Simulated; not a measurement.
# Au4Li2Nb2, a composed functional: a self-consistent calculation at fixed positions

Program: an electronic-structure code (development build), plane waves with its own PAW datasets. The cell is a known structure type with other elements put in, at an estimated volume. It was generated, and needn't be a real material.

## Input

Lengths are in Å, energies in eV and positions fractional. Keys for the starting density, mixing and convergence are left out.

```yaml
crystal:
  lattice:
    - [1.619313, 2.804733, 0.0]
    - [-1.619313, 2.804733, 0.0]
    - [0.0, 0.0, 12.542265]
  atoms:
    - { symbol: Au, position: [0.3333, 0.3334, 0.128] }
    - { symbol: Au, position: [0.6666, 0.6667, 0.628] }
    - { symbol: Au, position: [0.3333, 0.3334, 0.372] }
    - { symbol: Au, position: [0.6667, 0.6667, 0.872] }
    - { symbol: Li, position: [0.0, 0.0, 0.0] }
    - { symbol: Li, position: [0.0, 0.0, 0.5] }
    - { symbol: Nb, position: [0.0, 0.0, 0.25] }
    - { symbol: Nb, position: [0.0, 0.0, 0.75] }
kpoints:
  mp_grid: { grid: [6, 6, 2], shift: [0.0, 0.0, 0.5] }
magnetization:
  spin_polarized: false
scf:
  occupations: { method: cold, width: 0.0306 }
  lower_state_search: "off"
hamiltonian:
  pseudopotentials: { kind: paw }
  xc: { exchange: b88, correlation: pbe }
basis:
  ecutwfc: 420
```

## Result

- Free energy: -62298.6902 eV per cell, -7787.3363 eV per atom (its zero depends on the PAW datasets)
- Energy extrapolated to zero smearing: -62298.6901 eV per cell
- Valence electrons: 108
- k-points at the start of the run: 21
- Spin: not polarised

Electrons near each atom are the smooth valence density's integral over a sphere (radii in Å: Au 1.40, Li 1.40, Nb 1.40). The spheres may overlap, only waves up to 11 Å⁻¹ are summed, and the values aren't ionic charges.

| Atom | Electrons |
|---|---|
| Au 1 | 18.41 |
| Au 2 | 18.41 |
| Au 3 | 18.41 |
| Au 4 | 18.41 |
| Li 5 | 3.59 |
| Li 6 | 3.59 |
| Nb 7 | 12.30 |
| Nb 8 | 12.30 |

Long-wave Fourier components of the smooth valence density, as its integral over the cell times exp(-iG·r), in electrons:

| h k l | d, Å | Re | Im |
|---|---|---|---|
| 0 0 2 | 6.271 | -19.4 | 0.00 |
| 0 0 4 | 3.136 | -30.2 | 0.00 |
| 1 0 0 | 2.805 | -5.71 | 0.00 |
| 1 1 0 | 2.805 | -5.71 | 0.00 |
| 0 1 0 | 2.805 | -5.71 | 0.01 |
| 1 0 1 | 2.737 | -26.7 | 0.00 |
| 1 0 -1 | 2.737 | 26.7 | 0.01 |
| 1 1 1 | 2.737 | 26.7 | 0.00 |
| 1 1 -1 | 2.737 | -26.7 | 0.01 |
| 0 1 1 | 2.737 | -26.7 | 0.01 |
| 0 1 -1 | 2.737 | 26.7 | -0.01 |
| 1 0 2 | 2.560 | -6.95 | 0.01 |
| 1 0 -2 | 2.560 | -6.95 | -0.01 |
| 1 1 2 | 2.560 | -6.95 | -0.01 |

This state isn't known to be the ground state.
